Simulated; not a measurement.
# Ni2Se2, r2SCAN: a self-consistent calculation at fixed positions

Program: an electronic-structure code (development build), plane waves with its own PAW datasets. The cell is a known structure type with other elements put in, at an estimated volume. It was generated, and needn't be a real material.

## Input

Lengths are in Å, energies in eV and positions fractional. Keys for the starting density, mixing and convergence are left out.

```yaml
crystal:
  lattice:
    - [1.848892, 3.20237, 0.0]
    - [-1.848892, 3.20237, 0.0]
    - [0.0, 0.0, 4.991634]
  atoms:
    - { symbol: Ni, position: [0.0, 0.0, 0.0] }
    - { symbol: Ni, position: [0.0, 0.0, 0.5] }
    - { symbol: Se, position: [0.3333, 0.3334, 0.25] }
    - { symbol: Se, position: [0.6666, 0.6667, 0.75] }
kpoints:
  mp_grid: { grid: [6, 6, 4], shift: [0.0, 0.0, 0.5] }
magnetization:
  spin_polarized: false
scf:
  occupations: { method: fermi_dirac }
  lower_state_search: "off"
hamiltonian:
  pseudopotentials: { kind: paw }
  xc: r2scan
basis:
  ecutwfc: 500
```

## Result

- Free energy: -22647.8238 eV per cell, -5661.9560 eV per atom (its zero depends on the PAW datasets)
- Energy extrapolated to zero smearing: -22647.7722 eV per cell
- Valence electrons: 68
- k-points at the start of the run: 26
- Spin: not polarised

Electrons near each atom are the smooth valence density's integral over a sphere (radii in Å: Ni 1.38, Se 1.40). The spheres may overlap, only waves up to 11 Å⁻¹ are summed, and the values aren't ionic charges.

| Atom | Electrons |
|---|---|
| Ni 1 | 17.91 |
| Ni 2 | 17.91 |
| Se 3 | 15.24 |
| Se 4 | 15.24 |

Long-wave Fourier components of the smooth valence density, as its integral over the cell times exp(-iG·r), in electrons:

| h k l | d, Å | Re | Im |
|---|---|---|---|
| 0 1 0 | 3.202 | 16.8 | 0.00 |
| 1 0 0 | 3.202 | 16.8 | 0.00 |
| 1 1 0 | 3.202 | 16.8 | 0.00 |
| 0 1 1 | 2.695 | -17.5 | 0.01 |
| 0 1 -1 | 2.695 | 17.5 | -0.01 |
| 1 0 1 | 2.695 | -17.5 | -0.01 |
| 1 0 -1 | 2.695 | 17.5 | 0.01 |
| 1 1 1 | 2.695 | 17.5 | 0.00 |
| 1 1 -1 | 2.695 | -17.5 | 0.00 |
| 0 0 2 | 2.496 | 5.68 | 0.00 |
| 0 1 2 | 1.969 | 28.4 | 0.00 |
| 0 1 -2 | 1.969 | 28.4 | 0.00 |
| 1 0 2 | 1.969 | 28.4 | 0.00 |
| 1 0 -2 | 1.969 | 28.4 | 0.00 |

This state isn't known to be the ground state.
